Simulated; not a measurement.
# SbDyBi2O4, PBE: a self-consistent calculation at fixed positions

Program: an electronic-structure code (development build), plane waves with its own PAW datasets. The cell is a known structure type with other elements put in, then strained and with its atoms displaced. It was generated, and needn't be a real material.

## Input

Lengths are in Å, energies in eV and positions fractional. Keys for the starting density, mixing and convergence are left out.

```yaml
crystal:
  lattice:
    - [3.788349, 0.001323, 0.006292]
    - [0.001323, 3.788911, -0.004311]
    - [0.014801, -0.010142, 8.88984]
  atoms:
    - { symbol: Sb, position: [0.012275, 0.991959, 0.50138] }
    - { symbol: Dy, position: [0.000468, 0.976021, 0.001934] }
    - { symbol: Bi, position: [0.49901, 0.471158, 0.728198] }
    - { symbol: Bi, position: [0.508594, 0.492266, 0.276202] }
    - { symbol: O, position: [0.506078, 0.997949, 0.842242] }
    - { symbol: O, position: [0.992192, 0.50051, 0.843577] }
    - { symbol: O, position: [0.484954, 0.996564, 0.161424] }
    - { symbol: O, position: [0.009254, 0.495461, 0.154474] }
kpoints:
  mp_grid: { grid: [5, 5, 2], shift: [0.5, 0.5, 0.5] }
magnetization:
  spin_polarized: false
scf:
  occupations: { method: gaussian, width: 0.0348 }
  lower_state_search: "off"
hamiltonian:
  pseudopotentials: { kind: paw }
  xc: pbe
basis:
  ecutwfc: 420
```

## Result

- Free energy: -44149.6167 eV per cell, -5518.7021 eV per atom (its zero depends on the PAW datasets)
- Energy extrapolated to zero smearing: -44149.6080 eV per cell
- Valence electrons: 89
- k-points at the start of the run: 25
- Spin: not polarised

Electrons near each atom are the smooth valence density's integral over a sphere (radii in Å: Sb 1.40, Dy 1.40, Bi 1.40, O 0.95). The spheres may overlap, only waves up to 11 Å⁻¹ are summed, and the values aren't ionic charges.

| Atom | Electrons |
|---|---|
| Sb 1 | 13.05 |
| Dy 2 | 18.03 |
| Bi 3 | 12.99 |
| Bi 4 | 12.94 |
| O 5 | 5.75 |
| O 6 | 5.74 |
| O 7 | 5.74 |
| O 8 | 5.73 |

Long-wave Fourier components of the smooth valence density, as its integral over the cell times exp(-iG·r), in electrons:

| h k l | d, Å | Re | Im |
|---|---|---|---|
| 0 0 1 | 8.890 | 13.4 | -0.08 |
| 0 0 2 | 4.445 | -1.80 | 0.04 |
| 0 1 0 | 3.789 | 5.89 | 0.57 |
| 1 0 0 | 3.788 | 5.90 | -0.73 |
| 1 0 1 | 3.489 | 6.67 | 0.43 |
| 0 1 -1 | 3.488 | 5.37 | 1.99 |
| 0 1 1 | 3.483 | 7.57 | 1.83 |
| 1 0 -1 | 3.481 | 7.54 | 0.54 |
| 0 0 3 | 2.963 | -6.86 | -0.37 |
| 1 0 2 | 2.888 | 34.5 | -1.88 |
| 0 1 -2 | 2.887 | 34.8 | 4.61 |
| 0 1 2 | 2.880 | 34.1 | 3.12 |
| 1 0 -2 | 2.878 | 36.6 | 0.07 |
| 1 1 0 | 2.680 | 16.5 | 2.29 |

This state isn't known to be the ground state.
